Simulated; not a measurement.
# S4GeWCu2, a composed functional: a self-consistent calculation at fixed positions

Program: an electronic-structure code (development build), plane waves with its own PAW datasets. The cell is a known structure type with other elements put in, at an estimated volume. It was generated, and needn't be a real material.

## Input

Lengths are in Å, energies in eV and positions fractional. Keys for the starting density, mixing and convergence are left out.

```yaml
crystal:
  lattice:
    - [0.0, 5.37874598, 0.0]
    - [5.37874598, 0.0, 0.0]
    - [2.68937299, 2.68937299, -5.16687159]
  atoms:
    - { symbol: S, position: [0.4, 0.4, 0.7358] }
    - { symbol: S, position: [0.6, 0.1358, 0.2642] }
    - { symbol: S, position: [0.8642, 0.8642, 0.7358] }
    - { symbol: S, position: [0.1358, 0.6, 0.2642] }
    - { symbol: Ge, position: [0.5, 0.5, 0.0] }
    - { symbol: W, position: [0.0, 0.0, 0.0] }
    - { symbol: Cu, position: [0.75, 0.25, 0.5] }
    - { symbol: Cu, position: [0.25, 0.75, 0.5] }
kpoints:
  mp_grid: { grid: [4, 4, 4], shift: [0.0, 0.0, 0.5] }
magnetization:
  spin_polarized: false
scf:
  occupations: { method: fermi_dirac }
  lower_state_search: "off"
hamiltonian:
  pseudopotentials: { kind: paw }
  xc:
    exchange: { pbe: { weight: 1.0, kappa: 0.766, mu: 0.1572 } }
    correlation: lyp
basis:
  ecutwfc: 420
```

## Result

- Free energy: -31302.7029 eV per cell, -3912.8379 eV per atom (its zero depends on the PAW datasets)
- Energy extrapolated to zero smearing: -31302.6008 eV per cell
- Valence electrons: 90
- k-points at the start of the run: 11
- Spin: not polarised

Electrons near each atom are the smooth valence density's integral over a sphere (radii in Å: S 1.32, Ge 1.40, W 1.40, Cu 1.40). The spheres may overlap, only waves up to 11 Å⁻¹ are summed, and the values aren't ionic charges.

| Atom | Electrons |
|---|---|
| S 1 | 5.57 |
| S 2 | 5.57 |
| S 3 | 5.57 |
| S 4 | 5.57 |
| Ge 5 | 13.47 |
| W 6 | 12.34 |
| Cu 7 | 18.88 |
| Cu 8 | 18.88 |

Long-wave Fourier components of the smooth valence density, as its integral over the cell times exp(-iG·r), in electrons:

| h k l | d, Å | Re | Im |
|---|---|---|---|
| 0 0 1 | 5.167 | -13.0 | 0.00 |
| 0 1 0 | 4.771 | -2.42 | 0.00 |
| 0 1 1 | 4.771 | -2.42 | 0.00 |
| 1 0 0 | 4.771 | -2.42 | 0.00 |
| 1 0 1 | 4.771 | -2.42 | 0.00 |
| 1 1 1 | 3.803 | -11.8 | 0.00 |
| 1 -1 0 | 3.803 | -11.8 | 0.00 |
| 1 1 0 | 3.063 | 46.5 | 10.7 |
| 1 1 2 | 3.063 | 46.5 | -10.7 |
| 1 -1 1 | 3.063 | 46.5 | 10.7 |
| 1 -1 -1 | 3.063 | 46.5 | -10.7 |
| 0 1 2 | 2.901 | -1.54 | 0.00 |
| 0 1 -1 | 2.901 | -1.54 | 0.00 |
| 1 0 2 | 2.901 | -1.54 | 0.00 |

This state isn't known to be the ground state.
